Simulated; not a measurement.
# TlZnZr2F11, a composed functional: a self-consistent calculation at fixed positions

Program: an electronic-structure code (development build), plane waves with its own PAW datasets. The cell is a known structure type with other elements put in, at an estimated volume. It was generated, and needn't be a real material.

## Input

Lengths are in Å, energies in eV and positions fractional. Keys for the starting density, mixing and convergence are left out.

```yaml
crystal:
  lattice:
    - [4.619919, 3.427186, 0.0]
    - [4.619919, -3.427186, 0.0]
    - [3.48754, 0.0, -7.093861]
  atoms:
    - { symbol: Tl, position: [0.0, 0.0, 0.0] }
    - { symbol: Zn, position: [0.0, 0.0, 0.5] }
    - { symbol: Zr, position: [0.50534, 0.50534, 0.76385] }
    - { symbol: Zr, position: [0.49466, 0.49466, 0.23615] }
    - { symbol: F, position: [0.5, 0.5, 0.5] }
    - { symbol: F, position: [0.3293, 0.6707, 0.0] }
    - { symbol: F, position: [0.6707, 0.3293, 0.0] }
    - { symbol: F, position: [0.2472, 0.2472, 0.3502] }
    - { symbol: F, position: [0.7528, 0.7528, 0.6498] }
    - { symbol: F, position: [0.267, 0.267, 0.8911] }
    - { symbol: F, position: [0.733, 0.733, 0.1089] }
    - { symbol: F, position: [0.222, 0.8098, 0.6862] }
    - { symbol: F, position: [0.1902, 0.778, 0.3138] }
    - { symbol: F, position: [0.778, 0.1902, 0.3138] }
    - { symbol: F, position: [0.8098, 0.222, 0.6862] }
kpoints:
  mp_grid: { grid: [4, 4, 3], shift: [0.5, 0.5, 0.5] }
magnetization:
  spin_polarized: false
scf:
  occupations: { method: fermi_dirac }
  lower_state_search: "off"
hamiltonian:
  pseudopotentials: { kind: paw }
  xc: { exchange: r2scan, correlation: pbesol }
basis:
  ecutwfc: 500
```

## Result

- Free energy: -32150.0270 eV per cell, -2143.3351 eV per atom (its zero depends on the PAW datasets)
- Energy extrapolated to zero smearing: -32150.0270 eV per cell
- Valence electrons: 126
- k-points at the start of the run: 16
- Spin: not polarised

Electrons near each atom are the smooth valence density's integral over a sphere (radii in Å: Tl 1.40, Zn 1.40, Zr 1.40, F 0.96). The spheres may overlap, only waves up to 11 Å⁻¹ are summed, and the values aren't ionic charges.

| Atom | Electrons |
|---|---|
| Tl 1 | 11.41 |
| Zn 2 | 11.17 |
| Zr 3 | 10.11 |
| Zr 4 | 10.11 |
| F 5 | 6.80 |
| F 6 | 6.82 |
| F 7 | 6.82 |
| F 8 | 6.77 |
| F 9 | 6.77 |
| F 10 | 6.80 |
| F 11 | 6.80 |
| F 12 | 6.77 |
| F 13 | 6.77 |
| F 14 | 6.77 |
| F 15 | 6.77 |

Long-wave Fourier components of the smooth valence density, as its integral over the cell times exp(-iG·r), in electrons:

| h k l | d, Å | Re | Im |
|---|---|---|---|
| 0 0 1 | 7.094 | 0.91 | 0.00 |
| 0 1 0 | 5.283 | -3.84 | 0.00 |
| 1 0 0 | 5.283 | -3.84 | 0.00 |
| 0 1 1 | 4.957 | -7.40 | 0.00 |
| 1 0 1 | 4.957 | -7.40 | 0.00 |
| 1 1 1 | 4.562 | -0.70 | 0.00 |
| 1 1 0 | 4.146 | 52.2 | 0.00 |
| 0 1 -1 | 3.761 | -3.26 | 0.00 |
| 1 0 -1 | 3.761 | -3.26 | 0.00 |
| 1 1 2 | 3.588 | 1.43 | 0.00 |
| 0 0 2 | 3.547 | 3.85 | 0.00 |
| 1 -1 0 | 3.427 | 32.8 | 0.00 |
| 0 1 2 | 3.424 | 35.5 | 0.00 |
| 1 0 2 | 3.424 | 35.5 | 0.00 |

This state isn't known to be the ground state.
